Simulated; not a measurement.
# Br4, PBE: a self-consistent calculation at fixed positions

Program: an electronic-structure code (development build), plane waves with its own PAW datasets. The cell is strained, with displaced atoms. It was generated, and needn't be a real material.

## Input

Lengths are in Å, energies in eV and positions fractional. Keys for the starting density, mixing and convergence are left out.

```yaml
crystal:
  lattice:
    - [3.08504, 2.17466, -0.016305]
    - [3.262815, -2.435971, 0.02474]
    - [-0.011166, 0.079868, -8.722392]
  atoms:
    - { symbol: Br, position: [0.109796, 0.844432, 0.872559] }
    - { symbol: Br, position: [0.389596, 0.645297, 0.372349] }
    - { symbol: Br, position: [0.865494, 0.095783, 0.098531] }
    - { symbol: Br, position: [0.663564, 0.369642, 0.614543] }
kpoints:
  mp_grid: { grid: [5, 5, 2], shift: [0.5, 0.5, 0.5] }
magnetization:
  spin_polarized: false
scf:
  occupations: { method: cold, width: 0.04 }
  lower_state_search: "off"
hamiltonian:
  pseudopotentials: { kind: paw }
  xc: pbe
basis:
  ecutwfc: 420
```

## Result

- Free energy: -11132.3464 eV per cell, -2783.0866 eV per atom (its zero depends on the PAW datasets)
- Energy extrapolated to zero smearing: -11132.3464 eV per cell
- Valence electrons: 28
- k-points at the start of the run: 25
- Spin: not polarised

Electrons near each atom are the smooth valence density's integral over a sphere (radii in Å: Br 1.40). The spheres may overlap, only waves up to 11 Å⁻¹ are summed, and the values aren't ionic charges.

| Atom | Electrons |
|---|---|
| Br 1 | 6.03 |
| Br 2 | 5.89 |
| Br 3 | 6.03 |
| Br 4 | 5.89 |

Long-wave Fourier components of the smooth valence density, as its integral over the cell times exp(-iG·r), in electrons:

| h k l | d, Å | Re | Im |
|---|---|---|---|
| 0 0 1 | 8.721 | 0.35 | 0.48 |
| 0 0 2 | 4.361 | 1.83 | 0.29 |
| 0 1 0 | 3.870 | 0.34 | 1.30 |
| 1 0 0 | 3.588 | 0.53 | 1.20 |
| 0 1 -1 | 3.559 | 6.69 | 0.71 |
| 0 1 1 | 3.517 | 7.51 | 0.11 |
| 1 0 1 | 3.333 | 6.07 | 1.12 |
| 1 0 -1 | 3.303 | 6.87 | -1.31 |
| 1 1 0 | 3.167 | 11.4 | 0.29 |
| 1 1 -1 | 2.978 | 0.35 | 1.68 |
| 1 1 1 | 2.975 | -0.09 | 2.04 |
| 0 1 -2 | 2.918 | 8.21 | -0.49 |
| 0 0 3 | 2.907 | 0.75 | -0.35 |
| 0 1 2 | 2.872 | -6.92 | -1.30 |

This state isn't known to be the ground state.
